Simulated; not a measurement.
# Eu2Cl4, r2SCAN +U: a self-consistent calculation at fixed positions

Program: an electronic-structure code (development build), plane waves with its own PAW datasets. The cell is a known structure type with other elements put in, at an estimated volume. It was generated, and needn't be a real material.

## Input

Lengths are in Å, energies in eV and positions fractional. Keys for the starting density, mixing and convergence are left out.

```yaml
crystal:
  lattice:
    - [3.48143906, 3.48143906, 0.0]
    - [-3.48143906, 3.48143906, 0.0]
    - [0.0, 0.0, 6.96287811]
  atoms:
    - { symbol: Eu, position: [0.0, 0.0, 0.0], spin: -2.0 }
    - { symbol: Eu, position: [0.5, 0.5, 0.5], spin: -2.0 }
    - { symbol: Cl, position: [0.5, 0.0, 0.25], spin: 0.6 }
    - { symbol: Cl, position: [0.0, 0.5, 0.75], spin: 0.6 }
    - { symbol: Cl, position: [0.5, 0.0, 0.75], spin: 0.6 }
    - { symbol: Cl, position: [0.0, 0.5, 0.25], spin: 0.6 }
kpoints:
  mp_grid: { grid: [4, 4, 3], shift: [0.5, 0.5, 0.5] }
magnetization:
  spin_polarized: true
scf:
  occupations: { method: fermi_dirac }
  lower_state_search: "off"
hamiltonian:
  pseudopotentials: { kind: paw }
  xc: r2scan
  hubbard:
    projectors: all-electron-ortho-atomic
    sites: [{ species: Eu, l: f, u_eff: 6.02 }]
basis:
  ecutwfc: 500
```

## Result

- Free energy: -21910.8264 eV per cell, -3651.8044 eV per atom (its zero depends on the PAW datasets)
- Valence electrons: 62
- Spin: collinear
- Total spin moment of the cell: about -14.0 μB

Electrons near each atom are the smooth valence density's integral over a sphere (radii in Å: Eu 1.40, Cl 1.28). The spheres may overlap, only waves up to 11 Å⁻¹ are summed, and the values aren't ionic charges. The spin moments are the program's own, from other spheres that don't overlap.

| Atom | Electrons | Spin moment, μB |
|---|---|---|
| Eu 1 | 14.77 | -6.93 |
| Eu 2 | 14.77 | -6.93 |
| Cl 3 | 6.28 | 0.02 |
| Cl 4 | 6.28 | 0.02 |
| Cl 5 | 6.28 | 0.02 |
| Cl 6 | 6.28 | 0.02 |

Long-wave Fourier components of the smooth valence density, as the integral over the cell of the density times exp(-iG·r), in electrons:

| h k l | d, Å | Re | Im |
|---|---|---|---|
| 0 1 1 | 4.020 | 24.0 | 0.00 |
| 0 1 -1 | 4.020 | 24.0 | 0.00 |
| 1 0 1 | 4.020 | 24.0 | 0.00 |
| 1 0 -1 | 4.020 | 24.0 | 0.00 |
| 1 -1 0 | 3.481 | 4.86 | 0.00 |
| 1 1 0 | 3.481 | 4.86 | 0.00 |
| 0 0 2 | 3.481 | 4.86 | 0.00 |
| 0 2 0 | 2.462 | 26.2 | 0.00 |
| 2 0 0 | 2.462 | 26.2 | 0.00 |
| 1 -1 2 | 2.462 | 26.2 | 0.00 |
| 1 -1 -2 | 2.462 | 26.2 | 0.00 |
| 1 1 2 | 2.462 | 26.2 | 0.00 |
| 1 1 -2 | 2.462 | 26.2 | 0.00 |
| 1 2 1 | 2.099 | 13.2 | 0.00 |

This state isn't known to be the ground state.
